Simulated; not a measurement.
# Sn2Fe6, PBE: a self-consistent calculation at fixed positions

Program: an electronic-structure code (development build), plane waves with its own PAW datasets. The cell is a known structure type with other elements put in, at an estimated volume. It was generated, and needn't be a real material.

## Input

Lengths are in Å, energies in eV and positions fractional. Keys for the starting density, mixing and convergence are left out.

```yaml
crystal:
  lattice:
    - [5.24230676, 0.0, 0.0]
    - [0.0, 5.24230676, 0.0]
    - [0.0, 0.0, 5.24230676]
  atoms:
    - { symbol: Sn, position: [0.0, 0.0, 0.0] }
    - { symbol: Sn, position: [0.5, 0.5, 0.5] }
    - { symbol: Fe, position: [0.25, 0.0, 0.5], spin: 4, spin_axis: [0.14774, 0.33514, -0.93051] }
    - { symbol: Fe, position: [0.5, 0.75, 0.0], spin: 4, spin_axis: [0.66442, 0.0493, 0.74573] }
    - { symbol: Fe, position: [0.75, 0.0, 0.5], spin: 4, spin_axis: [-0.56281, 0.71631, 0.41249] }
    - { symbol: Fe, position: [0.5, 0.25, 0.0], spin: 4, spin_axis: [-0.07396, -0.95378, -0.29127] }
    - { symbol: Fe, position: [0.0, 0.5, 0.75], spin: 4, spin_axis: [-0.44072, 0.74076, -0.507] }
    - { symbol: Fe, position: [0.0, 0.5, 0.25], spin: 4, spin_axis: [0.81661, 0.57405, -0.06022] }
kpoints:
  mp_grid: { grid: [4, 4, 4], shift: [0.5, 0.5, 0.5] }
magnetization:
  noncollinear: true
  spin_orbit: false
scf:
  occupations: { method: fermi_dirac }
hamiltonian:
  pseudopotentials: { kind: paw }
  xc: pbe
basis:
  ecutwfc: 420
```

## Result

- Free energy: -38928.1846 eV per cell, -4866.0231 eV per atom (its zero depends on the PAW datasets)
- Energy extrapolated to zero smearing: -38928.0737 eV per cell
- Valence electrons: 124
- k-points at the start of the run: 64
- Spin: spinor wavefunctions
- Total spin moment of the cell: about (12.5, 9.7, -4.7) μB

Electrons near each atom are the smooth valence density's integral over a sphere (radii in Å: Sn 1.40, Fe 1.40). The spheres may overlap, only waves up to 11 Å⁻¹ are summed, and the values aren't ionic charges. The spin moments are the program's own, under a smooth weight round each atom that overlaps its neighbours', so an atom can show some of a neighbour's spin and they needn't add up to the total.

| Atom | Electrons | Spin moment (x, y, z), μB |
|---|---|---|
| Sn 1 | 12.26 | -0.05, -0.04, 0.02 |
| Sn 2 | 12.26 | -0.05, -0.04, 0.02 |
| Fe 3 | 15.19 | 2.04, 1.58, -0.78 |
| Fe 4 | 15.19 | 2.04, 1.58, -0.77 |
| Fe 5 | 15.19 | 2.04, 1.58, -0.78 |
| Fe 6 | 15.19 | 2.04, 1.58, -0.77 |
| Fe 7 | 15.19 | 2.04, 1.58, -0.78 |
| Fe 8 | 15.19 | 2.04, 1.58, -0.78 |

Long-wave Fourier components of the smooth valence density, as the integral over the cell of the density times exp(-iG·r), in electrons:

| h k l | d, Å | Re | Im |
|---|---|---|---|
| 0 1 1 | 3.707 | -6.21 | 0.00 |
| 0 1 -1 | 3.707 | -6.21 | 0.00 |
| 1 0 1 | 3.707 | -6.21 | 0.00 |
| 1 0 -1 | 3.707 | -6.21 | 0.00 |
| 1 1 0 | 3.707 | -6.21 | 0.00 |
| 1 -1 0 | 3.707 | -6.21 | 0.00 |
| 0 0 2 | 2.621 | 35.3 | 0.00 |
| 0 2 0 | 2.621 | 35.3 | 0.00 |
| 2 0 0 | 2.621 | 35.3 | 0.00 |
| 0 1 2 | 2.344 | 38.4 | 0.00 |
| 0 1 -2 | 2.344 | 38.4 | 0.00 |
| 0 2 1 | 2.344 | -38.4 | 0.00 |
| 0 2 -1 | 2.344 | -38.4 | 0.00 |
| 1 0 2 | 2.344 | -38.4 | 0.00 |

This state isn't known to be the ground state.
